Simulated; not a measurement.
# TlFe, PBE0: a self-consistent calculation at fixed positions

Program: an electronic-structure code (development build), plane waves with its own PAW datasets. The cell is a known structure type with other elements put in, at an estimated volume. It was generated, and needn't be a real material.

## Input

Lengths are in Å, energies in eV and positions fractional. Keys for the starting density, mixing and convergence are left out.

```yaml
crystal:
  lattice:
    - [0.0, 3.84603726, 0.0]
    - [3.84603726, 0.0, 0.0]
    - [1.92301863, 1.92301863, -3.11833916]
  atoms:
    - { symbol: Tl, position: [0.0, 0.0, 0.0] }
    - { symbol: Fe, position: [0.5, 0.5, 0.0], spin: 4.0 }
kpoints:
  mp_grid: { grid: [3, 3, 4], shift: [0, 0, 0] }
magnetization:
  spin_polarized: true
scf:
  occupations: { method: fermi_dirac }
hamiltonian:
  pseudopotentials: { kind: paw }
  xc: pbe0
basis:
  ecutwfc: 420
```

## Result

The hybrid ran on the mesh above. Its free energy and density were then corrected to a 6×6×6 mesh, by adding the change that a PBE run showed between the two meshes.

- Free energy: -15922.7198 eV per cell, -7961.3599 eV per atom (its zero depends on the PAW datasets)
- Valence electrons: 29
- Spin: collinear
- Total spin moment of the cell: about 3.2 μB

Electrons near each atom are the smooth valence density's integral over a sphere (radii in Å: Tl 1.40, Fe 1.40). The spheres may overlap, only waves up to 11 Å⁻¹ are summed, and the values aren't ionic charges. The spin moments are the program's own, from other spheres that don't overlap.

| Atom | Electrons | Spin moment, μB |
|---|---|---|
| Tl 1 | 11.40 | 0.00 |
| Fe 2 | 15.11 | 3.39 |

Long-wave Fourier components of the smooth valence density, as its integral over the cell times exp(-iG·r), in electrons:

| h k l | d, Å | Re | Im |
|---|---|---|---|
| 0 1 0 | 3.274 | -4.33 | 0.00 |
| 0 1 1 | 3.274 | -4.34 | 0.00 |
| 1 0 0 | 3.274 | -4.33 | 0.00 |
| 1 0 1 | 3.274 | -4.34 | 0.00 |
| 0 0 1 | 3.118 | 18.8 | 0.00 |
| 1 1 1 | 2.720 | 16.8 | 0.00 |
| 1 -1 0 | 2.720 | 16.8 | 0.00 |
| 1 1 0 | 2.050 | 12.7 | 0.00 |
| 1 1 2 | 2.050 | 12.6 | 0.00 |
| 1 -1 1 | 2.050 | 12.6 | 0.00 |
| 1 -1 -1 | 2.050 | 12.6 | 0.00 |
| 0 2 1 | 1.923 | 11.6 | 0.00 |
| 2 0 1 | 1.923 | 11.6 | 0.00 |
| 0 1 2 | 1.829 | -4.60 | 0.00 |

This state isn't known to be the ground state.
